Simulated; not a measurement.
# Sb2F6, r2SCAN: a self-consistent calculation at fixed positions

Program: an electronic-structure code (development build), plane waves with its own PAW datasets. The cell is a known structure type with other elements put in, at an estimated volume, with no exact symmetry. It was generated, and needn't be a real material.

## Input

Lengths are in Å, energies in eV and positions fractional. Keys for the starting density, mixing and convergence are left out.

```yaml
crystal:
  lattice:
    - [2.41573355, 3.69837896, -0.06814909]
    - [2.46937438, -3.73397162, 0.05272513]
    - [0.02262167, 0.11763449, -7.18813407]
  atoms:
    - { symbol: Sb, position: [0.207389, 0.77979, 0.74818] }
    - { symbol: Sb, position: [0.8016, 0.211933, 0.25267] }
    - { symbol: F, position: [0.612544, 0.70069, 0.753442] }
    - { symbol: F, position: [0.711423, 0.60777, 0.248391] }
    - { symbol: F, position: [0.031916, 0.444801, 0.93318] }
    - { symbol: F, position: [0.039058, 0.438665, 0.563747] }
    - { symbol: F, position: [0.448976, 0.047556, 0.073846] }
    - { symbol: F, position: [0.445873, 0.035524, 0.424547] }
kpoints:
  mp_grid: { grid: [5, 5, 3], shift: [0.0, 0.5, 0.5] }
magnetization:
  spin_polarized: false
scf:
  occupations: { method: fermi_dirac }
  lower_state_search: "off"
hamiltonian:
  pseudopotentials: { kind: paw }
  xc: r2scan
basis:
  ecutwfc: 500
```

## Result

- Free energy: -17859.1091 eV per cell, -2232.3886 eV per atom (its zero depends on the PAW datasets)
- Energy extrapolated to zero smearing: -17859.1091 eV per cell
- Valence electrons: 72
- k-points at the start of the run: 38
- Spin: not polarised

Electrons near each atom are the smooth valence density's integral over a sphere (radii in Å: Sb 1.40, F 0.96). The spheres may overlap, only waves up to 11 Å⁻¹ are summed, and the values aren't ionic charges.

| Atom | Electrons |
|---|---|
| Sb 1 | 13.29 |
| Sb 2 | 13.33 |
| F 3 | 6.76 |
| F 4 | 6.76 |
| F 5 | 6.77 |
| F 6 | 6.77 |
| F 7 | 6.76 |
| F 8 | 6.79 |

Long-wave Fourier components of the smooth valence density, as the integral over the cell of the density times exp(-iG·r), in electrons:

| h k l | d, Å | Re | Im |
|---|---|---|---|
| 0 0 1 | 7.185 | -0.14 | -0.76 |
| 0 1 0 | 4.109 | -1.73 | 2.15 |
| 1 0 0 | 4.054 | 0.39 | 2.97 |
| 1 -1 0 | 3.714 | -27.4 | 0.41 |
| 0 0 2 | 3.593 | -16.6 | 0.46 |
| 0 1 -1 | 3.586 | 20.6 | 7.17 |
| 1 0 1 | 3.567 | 19.7 | 6.36 |
| 0 1 1 | 3.548 | -21.0 | -7.10 |
| 1 0 -1 | 3.496 | -19.9 | -5.46 |
| 1 -1 1 | 3.345 | -2.34 | -0.35 |
| 1 -1 -1 | 3.256 | 2.96 | -0.95 |
| 0 1 -2 | 2.721 | 1.37 | -12.3 |
| 1 0 2 | 2.720 | 0.80 | -11.7 |
| 0 1 2 | 2.688 | 1.21 | -12.2 |

This state isn't known to be the ground state.
